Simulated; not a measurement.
# Cu4Sr2O6, LDA +U: a self-consistent calculation at fixed positions

Program: an electronic-structure code (development build), plane waves with its own PAW datasets. The cell matches entry 4124614 of the Crystallography Open Database, at 0.991 times its volume per atom.

## Input

Lengths are in Å, energies in eV and positions fractional. Keys for the starting density, mixing and convergence are left out.

```yaml
crystal:
  lattice:
    - [3.87207205, 0.0, 0.0]
    - [0.0, 10.58949335, 0.0]
    - [0.0, 0.0, 3.269619]
  atoms:
    - { symbol: Cu, position: [0.75, 0.0711, 0.2456], spin: 1.0 }
    - { symbol: Cu, position: [0.75, 0.4289, 0.2456], spin: 1.0 }
    - { symbol: Cu, position: [0.25, 0.9289, 0.7544], spin: -1.0 }
    - { symbol: Cu, position: [0.25, 0.5711, 0.7544], spin: 1.0 }
    - { symbol: Sr, position: [0.25, 0.25, 0.753], spin: 0.0 }
    - { symbol: Sr, position: [0.75, 0.75, 0.247], spin: 0.0 }
    - { symbol: O, position: [0.25, 0.0698, 0.24], spin: 0.0 }
    - { symbol: O, position: [0.25, 0.4302, 0.24], spin: 0.0 }
    - { symbol: O, position: [0.75, 0.9302, 0.76], spin: 0.0 }
    - { symbol: O, position: [0.75, 0.5698, 0.76], spin: 0.0 }
    - { symbol: O, position: [0.75, 0.25, 0.5095], spin: 0.0 }
    - { symbol: O, position: [0.25, 0.75, 0.4905], spin: 0.0 }
kpoints:
  mp_grid: { grid: [5, 2, 6], shift: [0.5, 0.5, 0.0] }
magnetization:
  spin_polarized: true
scf:
  occupations: { method: fermi_dirac, width: 0.095 }
hamiltonian:
  pseudopotentials: { kind: paw }
  xc: lda
  hubbard:
    projectors: all-electron-ortho-atomic
    sites: [{ species: Cu, l: d, u_eff: 4.46 }]
basis:
  ecutwfc: 420
```

## Result

- Free energy: -36437.8256 eV per cell, -3036.4855 eV per atom (its zero depends on the PAW datasets)
- Energy extrapolated to zero smearing: -36437.7676 eV per cell
- Valence electrons: 132
- k-points at the start of the run: 18
- Spin: collinear, with every site's spin moment under 0.01 μB

Electrons near each atom are the smooth valence density's integral over a sphere (radii in Å: Cu 1.40, Sr 1.40, O 0.95). The spheres may overlap, only waves up to 11 Å⁻¹ are summed, and the values aren't ionic charges.

| Atom | Electrons |
|---|---|
| Cu 1 | 18.92 |
| Cu 2 | 18.92 |
| Cu 3 | 18.92 |
| Cu 4 | 18.92 |
| Sr 5 | 8.60 |
| Sr 6 | 8.60 |
| O 7 | 5.63 |
| O 8 | 5.63 |
| O 9 | 5.63 |
| O 10 | 5.63 |
| O 11 | 5.70 |
| O 12 | 5.70 |

Long-wave Fourier components of the smooth valence density, as its integral over the cell times exp(-iG·r), in electrons:

| h k l | d, Å | Re | Im |
|---|---|---|---|
| 0 2 0 | 5.295 | 31.0 | 0.00 |
| 1 1 0 | 3.637 | 17.0 | 0.00 |
| 1 -1 0 | 3.637 | -17.0 | 0.00 |
| 0 0 1 | 3.270 | -6.38 | 0.00 |
| 0 1 1 | 3.124 | -22.8 | 0.00 |
| 0 1 -1 | 3.124 | 22.8 | 0.00 |
| 0 2 1 | 2.782 | 9.92 | 0.00 |
| 0 2 -1 | 2.782 | 9.92 | 0.00 |
| 0 4 0 | 2.647 | 1.55 | 0.00 |
| 1 3 0 | 2.609 | 37.0 | 0.00 |
| 1 -3 0 | 2.609 | -37.0 | 0.00 |
| 1 0 1 | 2.498 | 44.4 | 0.00 |
| 1 0 -1 | 2.498 | -44.4 | 0.00 |
| 1 1 1 | 2.431 | -7.48 | 0.00 |

This state isn't known to be the ground state.
